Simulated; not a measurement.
# Cd4F8, r2SCAN: a self-consistent calculation at fixed positions

Program: an electronic-structure code (development build), plane waves with its own PAW datasets. The cell is a known structure type with other elements put in, then strained and with its atoms displaced. It was generated, and needn't be a real material.

## Input

Lengths are in Å, energies in eV and positions fractional. Keys for the starting density, mixing and convergence are left out.

```yaml
crystal:
  lattice:
    - [0.003676, 5.651843, -0.048258]
    - [5.601978, 0.003676, 0.003839]
    - [2.799109, 2.874496, -5.399523]
  atoms:
    - { symbol: Cd, position: [0.251065, 0.258188, 0.496117] }
    - { symbol: Cd, position: [0.741757, 0.748016, 0.502395] }
    - { symbol: Cd, position: [0.506095, 0.990536, 0.994233] }
    - { symbol: Cd, position: [0.013832, 0.501766, 0.989238] }
    - { symbol: F, position: [0.821915, 0.312073, 0.747693] }
    - { symbol: F, position: [0.309246, 0.461633, 0.749746] }
    - { symbol: F, position: [0.446871, 0.940389, 0.744988] }
    - { symbol: F, position: [0.962544, 0.816856, 0.735879] }
    - { symbol: F, position: [0.68793, 0.558865, 0.23786] }
    - { symbol: F, position: [0.185269, 0.702269, 0.254518] }
    - { symbol: F, position: [0.044795, 0.189859, 0.259482] }
    - { symbol: F, position: [0.559785, 0.063729, 0.255582] }
kpoints:
  mp_grid: { grid: [4, 4, 4], shift: [0.0, 0.5, 0.5] }
magnetization:
  spin_polarized: false
scf:
  occupations: { method: fermi_dirac }
  lower_state_search: "off"
hamiltonian:
  pseudopotentials: { kind: paw }
  xc: r2scan
basis:
  ecutwfc: 500
```

## Result

- Free energy: -39554.2607 eV per cell, -3296.1884 eV per atom (its zero depends on the PAW datasets)
- Energy extrapolated to zero smearing: -39554.2607 eV per cell
- Valence electrons: 136
- k-points at the start of the run: 32
- Spin: not polarised

Electrons near each atom are the smooth valence density's integral over a sphere (radii in Å: Cd 1.40, F 0.96). The spheres may overlap, only waves up to 11 Å⁻¹ are summed, and the values aren't ionic charges.

| Atom | Electrons |
|---|---|
| Cd 1 | 18.31 |
| Cd 2 | 18.31 |
| Cd 3 | 19.07 |
| Cd 4 | 19.35 |
| F 5 | 6.74 |
| F 6 | 6.82 |
| F 7 | 6.76 |
| F 8 | 6.75 |
| F 9 | 6.74 |
| F 10 | 6.76 |
| F 11 | 6.74 |
| F 12 | 6.72 |

Long-wave Fourier components of the smooth valence density, as its integral over the cell times exp(-iG·r), in electrons:

| h k l | d, Å | Re | Im |
|---|---|---|---|
| 0 0 1 | 5.377 | -1.22 | 1.59 |
| 1 0 1 | 5.038 | 0.93 | 0.59 |
| 0 1 0 | 4.971 | -0.74 | 1.94 |
| 1 0 0 | 4.967 | -0.04 | -1.01 |
| 0 1 1 | 4.965 | -1.58 | 0.08 |
| 1 1 1 | 3.981 | -7.76 | -0.53 |
| 1 -1 0 | 3.976 | -9.44 | 4.37 |
| 1 -1 1 | 3.217 | -56.7 | -1.19 |
| 1 1 2 | 3.217 | -58.2 | -1.82 |
| 1 1 0 | 3.183 | -53.4 | 0.60 |
| 1 -1 -1 | 3.177 | -53.9 | 3.30 |
| 1 0 2 | 3.051 | 0.90 | 0.46 |
| 0 1 -1 | 3.021 | 1.11 | 1.72 |
| 0 1 2 | 3.017 | 1.53 | 0.21 |

This state isn't known to be the ground state.
